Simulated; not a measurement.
# SSc, PBE: a self-consistent calculation at fixed positions

Program: an electronic-structure code (development build), plane waves with its own PAW datasets. The cell is a known structure type with other elements put in, at an estimated volume. It was generated, and needn't be a real material.

## Input

Lengths are in Å, energies in eV and positions fractional. Keys for the starting density, mixing and convergence are left out.

```yaml
crystal:
  lattice:
    - [0.0, 2.60272, 2.60272]
    - [2.60272, 0.0, 2.60272]
    - [2.60272, 2.60272, 0.0]
  atoms:
    - { symbol: S, position: [0.5, 0.5, 0.5] }
    - { symbol: Sc, position: [0.0, 0.0, 0.0] }
kpoints:
  mp_grid: { grid: [6, 6, 6], shift: [0.0, 0.0, 0.0] }
magnetization:
  spin_polarized: false
scf:
  occupations: { method: fermi_dirac }
  lower_state_search: "off"
hamiltonian:
  pseudopotentials: { kind: paw }
  xc: pbe
basis:
  ecutwfc: 420
```

## Result

- Free energy: -3041.6751 eV per cell, -1520.8376 eV per atom (its zero depends on the PAW datasets)
- Energy extrapolated to zero smearing: -3041.6603 eV per cell
- Valence electrons: 17
- k-points at the start of the run: 16
- Spin: not polarised

Electrons near each atom are the smooth valence density's integral over a sphere (radii in Å: S 1.32, Sc 1.40). The spheres may overlap, only waves up to 11 Å⁻¹ are summed, and the values aren't ionic charges.

| Atom | Electrons |
|---|---|
| S 1 | 5.56 |
| Sc 2 | 9.68 |

Long-wave Fourier components of the smooth valence density, as its integral over the cell times exp(-iG·r), in electrons:

| h k l | d, Å | Re | Im |
|---|---|---|---|
| 0 0 1 | 3.005 | 3.68 | 0.00 |
| 0 1 0 | 3.005 | 3.68 | 0.00 |
| 1 0 0 | 3.005 | 3.68 | 0.00 |
| 1 1 1 | 3.005 | 3.68 | 0.00 |
| 0 1 1 | 2.603 | 7.54 | 0.00 |
| 1 0 1 | 2.603 | 7.54 | 0.00 |
| 1 1 0 | 2.603 | 7.54 | 0.00 |
| 0 1 -1 | 1.840 | 4.11 | 0.00 |
| 1 0 -1 | 1.840 | 4.11 | 0.00 |
| 1 1 2 | 1.840 | 4.11 | 0.00 |
| 1 2 1 | 1.840 | 4.11 | 0.00 |
| 1 -1 0 | 1.840 | 4.11 | 0.00 |
| 2 1 1 | 1.840 | 4.11 | 0.00 |
| 0 1 2 | 1.569 | 2.64 | 0.00 |

This state isn't known to be the ground state.
